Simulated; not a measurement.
# CeB6, PBE +U: a self-consistent calculation at fixed positions

Program: an electronic-structure code (development build), plane waves with its own PAW datasets. The cell matches entry 5910033 of the Crystallography Open Database, at 0.964 times its volume per atom.

## Input

Lengths are in Å, energies in eV and positions fractional. Keys for the starting density, mixing and convergence are left out.

```yaml
crystal:
  lattice:
    - [4.07931537, 0.0, 0.0]
    - [0.0, 4.07931537, 0.0]
    - [0.0, 0.0, 4.07931537]
  atoms:
    - { symbol: Ce, position: [0.0, 0.0, 0.0], spin: 1.0 }
    - { symbol: B, position: [0.5, 0.5, 0.207] }
    - { symbol: B, position: [0.5, 0.5, 0.793] }
    - { symbol: B, position: [0.207, 0.5, 0.5] }
    - { symbol: B, position: [0.793, 0.5, 0.5] }
    - { symbol: B, position: [0.5, 0.207, 0.5] }
    - { symbol: B, position: [0.5, 0.793, 0.5] }
kpoints:
  mp_grid: { grid: [5, 5, 5], shift: [0.0, 0.0, 0.0] }
magnetization:
  spin_polarized: true
scf:
  occupations: { method: cold, width: 0.0135 }
hamiltonian:
  pseudopotentials: { kind: paw }
  xc: pbe
  hubbard:
    projectors: all-electron-ortho-atomic
    sites: [{ species: Ce, l: f, u: 5.83, j: 0.69 }]
basis:
  ecutwfc: 420
```

## Result

- Free energy: -7513.5545 eV per cell, -1073.3649 eV per atom (its zero depends on the PAW datasets)
- Energy extrapolated to zero smearing: -7513.5545 eV per cell
- Valence electrons: 30
- k-points at the start of the run: 63 (the crystal's symmetry wasn't imposed)
- Spin: collinear
- Total spin moment of the cell: about 1.0 μB

Electrons near each atom are the smooth valence density's integral over a sphere (radii in Å: Ce 1.40, B 1.15). The spheres may overlap, only waves up to 11 Å⁻¹ are summed, and the values aren't ionic charges. The spin moments are the program's own, from other spheres that don't overlap.

| Atom | Electrons | Spin moment, μB |
|---|---|---|
| Ce 1 | 9.29 | 0.99 |
| B 2 | 3.80 | 0.00 |
| B 3 | 3.80 | 0.00 |
| B 4 | 3.80 | 0.00 |
| B 5 | 3.80 | 0.00 |
| B 6 | 3.80 | 0.00 |
| B 7 | 3.80 | 0.00 |

Eigenvalues of the Hubbard occupation matrices (spin up; spin down):

- Ce 1 4f: 0.01 0.01 0.01 0.01 0.01 0.02 0.99; 0.01 0.01 0.01 0.01 0.01 0.01 0.02

Long-wave Fourier components of the smooth valence density, as its integral over the cell times exp(-iG·r), in electrons:

| h k l | d, Å | Re | Im |
|---|---|---|---|
| 0 0 1 | 4.079 | -0.17 | 0.00 |
| 0 1 0 | 4.079 | -0.17 | 0.00 |
| 1 0 0 | 4.079 | -0.17 | 0.00 |
| 0 1 1 | 2.885 | 5.51 | 0.00 |
| 0 1 -1 | 2.885 | 5.51 | 0.00 |
| 1 0 1 | 2.885 | 5.51 | 0.00 |
| 1 0 -1 | 2.885 | 5.51 | 0.00 |
| 1 1 0 | 2.885 | 5.51 | 0.00 |
| 1 -1 0 | 2.885 | 5.51 | 0.00 |
| 1 1 1 | 2.355 | 4.23 | 0.00 |
| 1 1 -1 | 2.355 | 4.21 | 0.00 |
| 1 -1 1 | 2.355 | 4.21 | 0.00 |
| 1 -1 -1 | 2.355 | 4.21 | 0.00 |
| 0 0 2 | 2.040 | 3.08 | 0.00 |

This state isn't known to be the ground state. An open f shell has many self-consistent states, and a run often ends in a higher one.
